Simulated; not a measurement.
# F5PbCdTi, PBE +U: a self-consistent calculation at fixed positions

Program: an electronic-structure code (development build), plane waves with its own PAW datasets. The cell is a crystal's, with a point defect. It was generated, and needn't be a real material.

## Input

Lengths are in Å, energies in eV and positions fractional. Keys for the starting density, mixing and convergence are left out.

```yaml
crystal:
  lattice:
    - [5.888004, 0.025758, -0.030745]
    - [-2.921695, 5.093191, 0.072949]
    - [-2.963697, 1.747814, 5.244857]
  atoms:
    - { symbol: F, position: [0.427092, 0.982601, 0.191392] }
    - { symbol: F, position: [0.05432, 0.183561, 0.217592] }
    - { symbol: F, position: [0.786705, 0.621931, 0.22418] }
    - { symbol: Pb, position: [0.588703, 0.018143, 0.776331] }
    - { symbol: F, position: [0.938027, 0.816866, 0.788419] }
    - { symbol: F, position: [0.153958, 0.380938, 0.758922] }
    - { symbol: Cd, position: [0.015344, 0.028855, 0.001485] }
    - { symbol: Ti, position: [0.467047, 0.492935, 0.466228] }
kpoints:
  mp_grid: { grid: [4, 4, 4], shift: [0.0, 0.5, 0.5] }
magnetization:
  spin_polarized: true
scf:
  occupations: { method: fermi_dirac }
hamiltonian:
  pseudopotentials: { kind: paw }
  xc: pbe
  hubbard:
    projectors: all-electron-ortho-atomic
    sites: [{ species: Ti, l: d, u_eff: 3.3 }]
    double_counting: amf
basis:
  ecutwfc: 420
```

## Result

- Free energy: -26698.1361 eV per cell, -3337.2670 eV per atom (its zero depends on the PAW datasets)
- Energy extrapolated to zero smearing: -26698.1267 eV per cell
- Valence electrons: 81
- k-points at the start of the run: 32
- Spin: collinear
- Total spin moment of the cell: about 1.0 μB

Electrons near each atom are the smooth valence density's integral over a sphere (radii in Å: F 0.96, Pb 1.40, Cd 1.40, Ti 1.40). The spheres may overlap, only waves up to 11 Å⁻¹ are summed, and the values aren't ionic charges. The spin moments are the program's own, from other spheres that don't overlap.

| Atom | Electrons | Spin moment, μB |
|---|---|---|
| F 1 | 6.64 | 0.02 |
| F 2 | 6.76 | 0.00 |
| F 3 | 6.63 | 0.05 |
| Pb 4 | 12.11 | 0.07 |
| F 5 | 6.67 | 0.03 |
| F 6 | 6.71 | 0.01 |
| Cd 7 | 19.83 | 0.01 |
| Ti 8 | 10.35 | 0.22 |

Eigenvalues of the Hubbard occupation matrices (spin up; spin down):

- Ti 8 3d: 0.02 0.02 0.05 0.32 0.96; 0.01 0.02 0.05 0.07 0.96

Long-wave Fourier components of the smooth valence density, as its integral over the cell times exp(-iG·r), in electrons:

| h k l | d, Å | Re | Im |
|---|---|---|---|
| 0 0 1 | 5.209 | 16.1 | 2.38 |
| 1 0 0 | 4.869 | 10.0 | 0.57 |
| 1 -1 -1 | 4.861 | 15.6 | 7.12 |
| 0 1 0 | 4.821 | 19.7 | -3.91 |
| 0 1 1 | 4.319 | 27.5 | 3.70 |
| 1 0 -1 | 4.278 | 25.3 | 0.19 |
| 1 -1 0 | 4.220 | 22.8 | 5.69 |
| 1 -1 -2 | 3.128 | 22.2 | -4.43 |
| 1 0 1 | 3.109 | 20.1 | 2.27 |
| 0 1 -1 | 3.069 | 24.8 | -4.89 |
| 1 1 0 | 2.958 | 0.16 | -1.76 |
| 2 -1 -1 | 2.944 | 12.4 | 1.70 |
| 1 -2 -1 | 2.935 | 3.53 | 3.16 |
| 0 1 2 | 2.693 | -2.51 | -5.22 |

This state isn't known to be the ground state.
